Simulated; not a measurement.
# Bi4Th2, a composed functional: a self-consistent calculation at fixed positions

Program: an electronic-structure code (development build), plane waves with its own PAW datasets. The cell is strained, with displaced atoms. It was generated, and needn't be a real material.

## Input

Lengths are in Å, energies in eV and positions fractional. Keys for the starting density, mixing and convergence are left out.

```yaml
crystal:
  lattice:
    - [4.389825, 0.031441, -0.082849]
    - [0.031441, 4.455315, -0.022234]
    - [-0.171489, -0.046022, 9.327461]
  atoms:
    - { symbol: Bi, position: [0.007147, 0.001011, 0.005703] }
    - { symbol: Bi, position: [0.538493, 0.505531, 0.001975] }
    - { symbol: Bi, position: [0.487639, 0.013628, 0.633811] }
    - { symbol: Bi, position: [0.983981, 0.490033, 0.372917] }
    - { symbol: Th, position: [0.491309, 0.977752, 0.281406] }
    - { symbol: Th, position: [0.991474, 0.503572, 0.710363] }
kpoints:
  mp_grid: { grid: [4, 4, 2], shift: [0.0, 0.5, 0.5] }
magnetization:
  spin_polarized: false
scf:
  occupations: { method: fermi_dirac }
  lower_state_search: "off"
hamiltonian:
  pseudopotentials: { kind: paw }
  xc: { exchange: r2scan, correlation: pbe }
basis:
  ecutwfc: 500
```

## Result

- Free energy: -76125.4814 eV per cell, -12687.5802 eV per atom (its zero depends on the PAW datasets)
- Energy extrapolated to zero smearing: -76125.4534 eV per cell
- Valence electrons: 84
- k-points at the start of the run: 16
- Spin: not polarised

Electrons near each atom are the smooth valence density's integral over a sphere (radii in Å: Bi 1.40, Th 1.40). The spheres may overlap, only waves up to 11 Å⁻¹ are summed, and the values aren't ionic charges.

| Atom | Electrons |
|---|---|
| Bi 1 | 12.97 |
| Bi 2 | 12.96 |
| Bi 3 | 13.11 |
| Bi 4 | 13.12 |
| Th 5 | 8.49 |
| Th 6 | 8.49 |

Long-wave Fourier components of the smooth valence density, as the integral over the cell of the density times exp(-iG·r), in electrons:

| h k l | d, Å | Re | Im |
|---|---|---|---|
| 0 0 1 | 9.322 | 4.09 | -0.39 |
| 0 0 2 | 4.661 | 7.94 | -1.69 |
| 0 1 0 | 4.455 | -0.07 | -0.21 |
| 1 0 0 | 4.387 | 0.28 | 2.34 |
| 0 1 -1 | 4.034 | -0.24 | -1.99 |
| 1 0 -1 | 4.028 | -1.05 | 5.34 |
| 0 1 1 | 4.005 | 1.56 | 4.30 |
| 1 0 1 | 3.914 | 0.37 | -1.94 |
| 1 0 -2 | 3.256 | 2.49 | -11.3 |
| 0 1 -2 | 3.236 | -0.52 | 13.5 |
| 0 1 2 | 3.205 | -1.25 | -14.0 |
| 1 1 0 | 3.148 | -8.37 | -4.94 |
| 1 0 2 | 3.137 | -0.21 | 14.4 |
| 0 0 3 | 3.107 | 33.9 | -1.59 |

This state isn't known to be the ground state.
